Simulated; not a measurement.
# Ge4Nd4Sn, r2SCAN +U: a self-consistent calculation at fixed positions

Program: an electronic-structure code (development build), plane waves with its own PAW datasets. The cell is a crystal's, with a point defect. It was generated, and needn't be a real material.

## Input

Lengths are in Å, energies in eV and positions fractional. Keys for the starting density, mixing and convergence are left out.

```yaml
crystal:
  lattice:
    - [7.313772, -0.161702, -0.145403]
    - [-0.161702, 7.494879, -0.137298]
    - [-0.083892, -0.079215, 4.194495]
  atoms:
    - { symbol: Ge, position: [0.384153, 0.874489, 0.009642] }
    - { symbol: Ge, position: [0.125025, 0.375875, 0.992599] }
    - { symbol: Ge, position: [0.615605, 0.117731, 0.005735] }
    - { symbol: Ge, position: [0.8865, 0.611561, 0.992097] }
    - { symbol: Nd, position: [0.180651, 0.678197, 0.496726] }
    - { symbol: Nd, position: [0.325366, 0.182498, 0.493919] }
    - { symbol: Nd, position: [0.820343, 0.318439, 0.498061] }
    - { symbol: Nd, position: [0.680647, 0.821302, 0.499841] }
    - { symbol: Sn, position: [0.002907, 0.003451, 0.008135] }
kpoints:
  mp_grid: { grid: [3, 3, 4], shift: [0.0, 0.0, 0.5] }
magnetization:
  spin_polarized: false
scf:
  occupations: { method: fermi_dirac }
hamiltonian:
  pseudopotentials: { kind: paw }
  xc: r2scan
  hubbard:
    projectors: all-electron-ortho-atomic
    sites: [{ species: Nd, l: f, u: 5.72, j: 0.56 }]
basis:
  ecutwfc: 500
```

## Result

- Free energy: -52618.5040 eV per cell, -5846.5004 eV per atom (its zero depends on the PAW datasets)
- Energy extrapolated to zero smearing: -52618.3202 eV per cell
- Valence electrons: 126
- k-points at the start of the run: 18
- Spin: not polarised

Electrons near each atom are the smooth valence density's integral over a sphere (radii in Å: Ge 1.40, Nd 1.40, Sn 1.40). The spheres may overlap, only waves up to 11 Å⁻¹ are summed, and the values aren't ionic charges.

| Atom | Electrons |
|---|---|
| Ge 1 | 13.18 |
| Ge 2 | 13.14 |
| Ge 3 | 13.19 |
| Ge 4 | 13.13 |
| Nd 5 | 11.65 |
| Nd 6 | 11.61 |
| Nd 7 | 11.66 |
| Nd 8 | 11.61 |
| Sn 9 | 12.27 |

Eigenvalues of the Hubbard occupation matrices (for one spin):

- Nd 5 4f: 0.00 0.00 0.01 0.01 0.01 0.75 0.98
- Nd 6 4f: 0.00 0.00 0.01 0.01 0.01 0.76 0.98
- Nd 7 4f: 0.00 0.00 0.01 0.01 0.01 0.75 0.98
- Nd 8 4f: 0.00 0.00 0.01 0.01 0.01 0.77 0.98

Long-wave Fourier components of the smooth valence density, as its integral over the cell times exp(-iG·r), in electrons:

| h k l | d, Å | Re | Im |
|---|---|---|---|
| 0 1 0 | 7.485 | 12.2 | -0.81 |
| 1 0 0 | 7.304 | 11.9 | -0.77 |
| 1 -1 0 | 5.349 | -23.1 | 0.96 |
| 1 1 0 | 5.114 | -22.6 | 0.16 |
| 0 0 1 | 4.190 | 19.4 | -1.20 |
| 0 2 0 | 3.743 | -8.87 | -0.19 |
| 0 1 -1 | 3.717 | 9.10 | 1.74 |
| 1 0 -1 | 3.700 | 9.71 | -1.96 |
| 2 0 0 | 3.652 | -6.99 | -0.01 |
| 0 1 1 | 3.597 | 8.75 | -2.32 |
| 1 0 1 | 3.571 | 8.38 | 0.23 |
| 1 -2 0 | 3.393 | 3.01 | 2.33 |
| 2 -1 0 | 3.342 | 17.0 | -1.48 |
| 1 1 -1 | 3.332 | -7.49 | 0.26 |

This state isn't known to be the ground state.
